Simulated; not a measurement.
# I6Tl2Pb2, PBE: a self-consistent calculation at fixed positions

Program: an electronic-structure code (development build), plane waves with its own PAW datasets. The cell is strained, with displaced atoms. It was generated, and needn't be a real material.

## Input

Lengths are in Å, energies in eV and positions fractional. Keys for the starting density, mixing and convergence are left out.

```yaml
crystal:
  lattice:
    - [4.660578, 0.024009, -0.01522]
    - [2.291653, -7.449425, 0.008611]
    - [0.039019, 0.025842, -11.967151]
  atoms:
    - { symbol: I, position: [0.877866, 0.162037, 0.761874] }
    - { symbol: I, position: [0.066038, 0.841526, 0.253424] }
    - { symbol: Tl, position: [0.214376, 0.50347, 0.755852] }
    - { symbol: Tl, position: [0.734577, 0.508676, 0.248543] }
    - { symbol: I, position: [0.644229, 0.70179, 0.939642] }
    - { symbol: I, position: [0.378212, 0.268352, 0.440309] }
    - { symbol: I, position: [0.372399, 0.276217, 0.055666] }
    - { symbol: I, position: [0.633747, 0.727807, 0.534573] }
    - { symbol: Pb, position: [0.058065, 0.980822, 0.983726] }
    - { symbol: Pb, position: [0.031608, 0.010827, 0.489575] }
kpoints:
  mp_grid: { grid: [4, 3, 2], shift: [0.0, 0.0, 0.0] }
magnetization:
  spin_polarized: false
scf:
  occupations: { method: fermi_dirac }
  lower_state_search: "off"
hamiltonian:
  pseudopotentials: { kind: paw }
  xc: pbe
basis:
  ecutwfc: 420
```

## Result

- Free energy: -91784.8155 eV per cell, -9178.4816 eV per atom (its zero depends on the PAW datasets)
- Energy extrapolated to zero smearing: -91784.8155 eV per cell
- Valence electrons: 156
- k-points at the start of the run: 14
- Spin: not polarised

Electrons near each atom are the smooth valence density's integral over a sphere (radii in Å: I 1.40, Tl 1.40, Pb 1.40). The spheres may overlap, only waves up to 11 Å⁻¹ are summed, and the values aren't ionic charges.

| Atom | Electrons |
|---|---|
| I 1 | 15.10 |
| I 2 | 15.10 |
| Tl 3 | 11.12 |
| Tl 4 | 11.12 |
| I 5 | 15.10 |
| I 6 | 15.11 |
| I 7 | 15.08 |
| I 8 | 15.09 |
| Pb 9 | 11.85 |
| Pb 10 | 11.87 |

Long-wave Fourier components of the smooth valence density, as the integral over the cell of the density times exp(-iG·r), in electrons:

| h k l | d, Å | Re | Im |
|---|---|---|---|
| 0 0 1 | 11.967 | 0.74 | -1.61 |
| 0 1 0 | 7.461 | 7.05 | 0.76 |
| 0 1 -1 | 6.343 | -9.41 | 0.18 |
| 0 1 1 | 6.319 | 3.41 | -0.85 |
| 0 0 2 | 5.983 | 18.0 | 11.7 |
| 0 1 -2 | 4.678 | 19.3 | -1.34 |
| 0 1 2 | 4.658 | 16.1 | 3.90 |
| 1 0 0 | 4.462 | 6.27 | 0.06 |
| 1 1 0 | 4.435 | 9.82 | -1.11 |
| 1 0 1 | 4.191 | -6.80 | 0.98 |
| 1 0 -1 | 4.170 | 9.31 | -3.66 |
| 1 1 1 | 4.166 | 7.57 | 0.82 |
| 1 1 -1 | 4.152 | -3.52 | -0.77 |
| 0 0 3 | 3.989 | -7.28 | -1.80 |

This state isn't known to be the ground state.
